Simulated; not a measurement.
# Sc2Rb2Br6, PBE: a self-consistent calculation at fixed positions

Program: an electronic-structure code (development build), plane waves with its own PAW datasets. The cell is a known structure type with other elements put in, at an estimated volume. It was generated, and needn't be a real material.

## Input

Lengths are in Å, energies in eV and positions fractional. Keys for the starting density, mixing and convergence are left out.

```yaml
crystal:
  lattice:
    - [3.790504, 6.565342, 0.0]
    - [-3.790504, 6.565342, 0.0]
    - [0.0, 0.0, 6.32919]
  atoms:
    - { symbol: Sc, position: [0.0, 0.0, 0.0] }
    - { symbol: Sc, position: [0.0, 0.0, 0.5] }
    - { symbol: Rb, position: [0.3333, 0.3334, 0.75] }
    - { symbol: Rb, position: [0.6666, 0.6667, 0.25] }
    - { symbol: Br, position: [0.16, 0.16, 0.25] }
    - { symbol: Br, position: [0.84, 0.32, 0.75] }
    - { symbol: Br, position: [0.68, 0.16, 0.25] }
    - { symbol: Br, position: [0.84, 0.84, 0.75] }
    - { symbol: Br, position: [0.16, 0.68, 0.25] }
    - { symbol: Br, position: [0.32, 0.84, 0.75] }
kpoints:
  mp_grid: { grid: [3, 3, 3], shift: [0.0, 0.0, 0.0] }
magnetization:
  spin_polarized: false
scf:
  occupations: { method: fermi_dirac }
  lower_state_search: "off"
hamiltonian:
  pseudopotentials: { kind: paw }
  xc: pbe
basis:
  ecutwfc: 420
```

## Result

- Free energy: -27521.5410 eV per cell, -2752.1541 eV per atom (its zero depends on the PAW datasets)
- Energy extrapolated to zero smearing: -27521.4706 eV per cell
- Valence electrons: 82
- k-points at the start of the run: 8
- Spin: not polarised

Electrons near each atom are the smooth valence density's integral over a sphere (radii in Å: Sc 1.40, Rb 1.40, Br 1.40). The spheres may overlap, only waves up to 11 Å⁻¹ are summed, and the values aren't ionic charges.

| Atom | Electrons |
|---|---|
| Sc 1 | 9.79 |
| Sc 2 | 9.79 |
| Rb 3 | 7.43 |
| Rb 4 | 7.43 |
| Br 5 | 6.18 |
| Br 6 | 6.18 |
| Br 7 | 6.18 |
| Br 8 | 6.18 |
| Br 9 | 6.18 |
| Br 10 | 6.18 |

Long-wave Fourier components of the smooth valence density, as its integral over the cell times exp(-iG·r), in electrons:

| h k l | d, Å | Re | Im |
|---|---|---|---|
| 1 0 0 | 6.565 | 19.4 | 0.00 |
| 0 1 0 | 6.565 | 19.4 | 0.00 |
| 1 1 0 | 6.565 | 19.4 | 0.00 |
| 0 1 1 | 4.557 | 2.93 | 0.00 |
| 0 1 -1 | 4.557 | -2.93 | 0.00 |
| 1 0 1 | 4.557 | 2.93 | 0.00 |
| 1 0 -1 | 4.557 | -2.93 | 0.00 |
| 1 1 1 | 4.557 | -2.93 | 0.00 |
| 1 1 -1 | 4.557 | 2.93 | 0.00 |
| 1 -1 0 | 3.791 | 17.7 | 0.01 |
| 2 1 0 | 3.791 | 17.7 | 0.00 |
| 1 2 0 | 3.791 | 17.7 | 0.00 |
| 2 0 0 | 3.283 | -0.81 | 0.00 |
| 0 2 0 | 3.283 | -0.81 | 0.00 |

This state isn't known to be the ground state.
